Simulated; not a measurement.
# Br2Mg, a composed functional: a self-consistent calculation at fixed positions

Program: an electronic-structure code (development build), plane waves with its own PAW datasets. The cell is a known structure type with other elements put in, then strained and with its atoms displaced. It was generated, and needn't be a real material.

## Input

Lengths are in Å, energies in eV and positions fractional. Keys for the starting density, mixing and convergence are left out.

```yaml
crystal:
  lattice:
    - [3.770965, -0.00442, -0.019285]
    - [-1.88931, 3.28093, -0.002145]
    - [-0.031394, -0.022157, 6.143639]
  atoms:
    - { symbol: Br, position: [0.403976, 0.721413, 0.222195] }
    - { symbol: Br, position: [0.738398, 0.355006, 0.783851] }
    - { symbol: Mg, position: [0.092768, 0.938439, 0.007289] }
kpoints:
  mp_grid: { grid: [3, 3, 2], shift: [0, 0, 0] }
magnetization:
  spin_polarized: false
scf:
  occupations: { method: fermi_dirac }
hamiltonian:
  pseudopotentials: { kind: paw }
  xc: { preset: r2scan0, exx: 0.226 }
basis:
  ecutwfc: 500
```

## Result

The hybrid ran on the mesh above. Its free energy and density were then corrected to a 6×6×3 mesh, by adding the change that an r2SCAN run showed between the two meshes.

- Free energy: -7515.2909 eV per cell, -2505.0970 eV per atom (its zero depends on the PAW datasets)
- Valence electrons: 24
- k-points at the start of the run: 10
- Spin: not polarised

Electrons near each atom are the smooth valence density's integral over a sphere (radii in Å: Br 1.40, Mg 1.40). The spheres may overlap, only waves up to 11 Å⁻¹ are summed, and the values aren't ionic charges.

| Atom | Electrons |
|---|---|
| Br 1 | 6.30 |
| Br 2 | 6.25 |
| Mg 3 | 9.39 |

Long-wave Fourier components of the smooth valence density, as its integral over the cell times exp(-iG·r), in electrons:

| h k l | d, Å | Re | Im |
|---|---|---|---|
| 0 0 1 | 6.143 | 11.0 | -0.44 |
| 0 1 0 | 3.279 | 4.07 | 3.46 |
| 1 -1 0 | 3.272 | 0.17 | -5.24 |
| 1 0 0 | 3.265 | 3.07 | -2.59 |
| 0 0 2 | 3.072 | 1.62 | -0.45 |
| 0 1 -1 | 2.901 | 1.10 | 4.17 |
| 1 0 -1 | 2.898 | 9.68 | -5.26 |
| 1 -1 -1 | 2.894 | -0.73 | -4.71 |
| 0 1 1 | 2.884 | 10.7 | 1.23 |
| 1 -1 1 | 2.882 | 7.11 | -6.69 |
| 1 0 1 | 2.869 | 1.04 | -1.80 |
| 1 0 -2 | 2.251 | 7.47 | -3.78 |
| 0 1 -2 | 2.250 | 5.41 | 2.90 |
| 1 -1 -2 | 2.245 | 4.43 | -4.90 |

This state isn't known to be the ground state.
